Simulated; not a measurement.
# Cs2Ag2Ge4, r2SCAN: a self-consistent calculation at fixed positions

Program: an electronic-structure code (development build), plane waves with its own PAW datasets. The cell is a known structure type with other elements put in, then strained and with its atoms displaced. It was generated, and needn't be a real material.

## Input

Lengths are in Å, energies in eV and positions fractional. Keys for the starting density, mixing and convergence are left out.

```yaml
crystal:
  lattice:
    - [-0.060601, 4.321155, -0.03911]
    - [9.141036, -2.292327, -0.024054]
    - [0.026072, 0.050835, -5.583902]
  atoms:
    - { symbol: Cs, position: [0.586987, 0.178077, 0.745823] }
    - { symbol: Cs, position: [0.387949, 0.820466, 0.242171] }
    - { symbol: Ag, position: [0.204537, 0.408636, 0.223218] }
    - { symbol: Ag, position: [0.786512, 0.5864, 0.6952] }
    - { symbol: Ge, position: [0.924889, 0.85787, 0.758231] }
    - { symbol: Ge, position: [0.044146, 0.14015, 0.23702] }
    - { symbol: Ge, position: [0.208595, 0.43152, 0.743876] }
    - { symbol: Ge, position: [0.812909, 0.562741, 0.250067] }
kpoints:
  mp_grid: { grid: [4, 2, 3], shift: [0.5, 0.5, 0.5] }
magnetization:
  spin_polarized: false
scf:
  occupations: { method: cold, width: 0.0107 }
  lower_state_search: "off"
hamiltonian:
  pseudopotentials: { kind: paw }
  xc: r2scan
basis:
  ecutwfc: 500
```

## Result

- Free energy: -43786.7372 eV per cell, -5473.3421 eV per atom (its zero depends on the PAW datasets)
- Energy extrapolated to zero smearing: -43786.7371 eV per cell
- Valence electrons: 112
- k-points at the start of the run: 12
- Spin: not polarised

Electrons near each atom are the smooth valence density's integral over a sphere (radii in Å: Cs 1.40, Ag 1.40, Ge 1.40). The spheres may overlap, only waves up to 11 Å⁻¹ are summed, and the values aren't ionic charges.

| Atom | Electrons |
|---|---|
| Cs 1 | 6.75 |
| Cs 2 | 6.74 |
| Ag 3 | 18.23 |
| Ag 4 | 18.27 |
| Ge 5 | 12.63 |
| Ge 6 | 12.66 |
| Ge 7 | 12.79 |
| Ge 8 | 12.86 |

Long-wave Fourier components of the smooth valence density, as its integral over the cell times exp(-iG·r), in electrons:

| h k l | d, Å | Re | Im |
|---|---|---|---|
| 0 1 0 | 9.108 | -31.5 | -0.78 |
| 0 0 1 | 5.583 | -1.54 | -0.72 |
| 0 1 1 | 4.781 | -11.2 | -3.46 |
| 0 1 -1 | 4.739 | 18.9 | -4.40 |
| 0 2 0 | 4.554 | 18.1 | 0.87 |
| 1 -1 0 | 4.230 | 21.9 | 1.11 |
| 1 0 0 | 4.176 | 28.0 | 1.15 |
| 1 -2 0 | 3.568 | -27.2 | 1.45 |
| 0 2 1 | 3.546 | -7.32 | 5.67 |
| 0 2 -1 | 3.512 | 3.71 | 6.21 |
| 1 1 0 | 3.473 | -26.5 | 0.58 |
| 1 -1 1 | 3.397 | 18.6 | 9.68 |
| 1 0 1 | 3.377 | -17.0 | -9.70 |
| 1 -1 -1 | 3.346 | -17.8 | 3.49 |

This state isn't known to be the ground state.
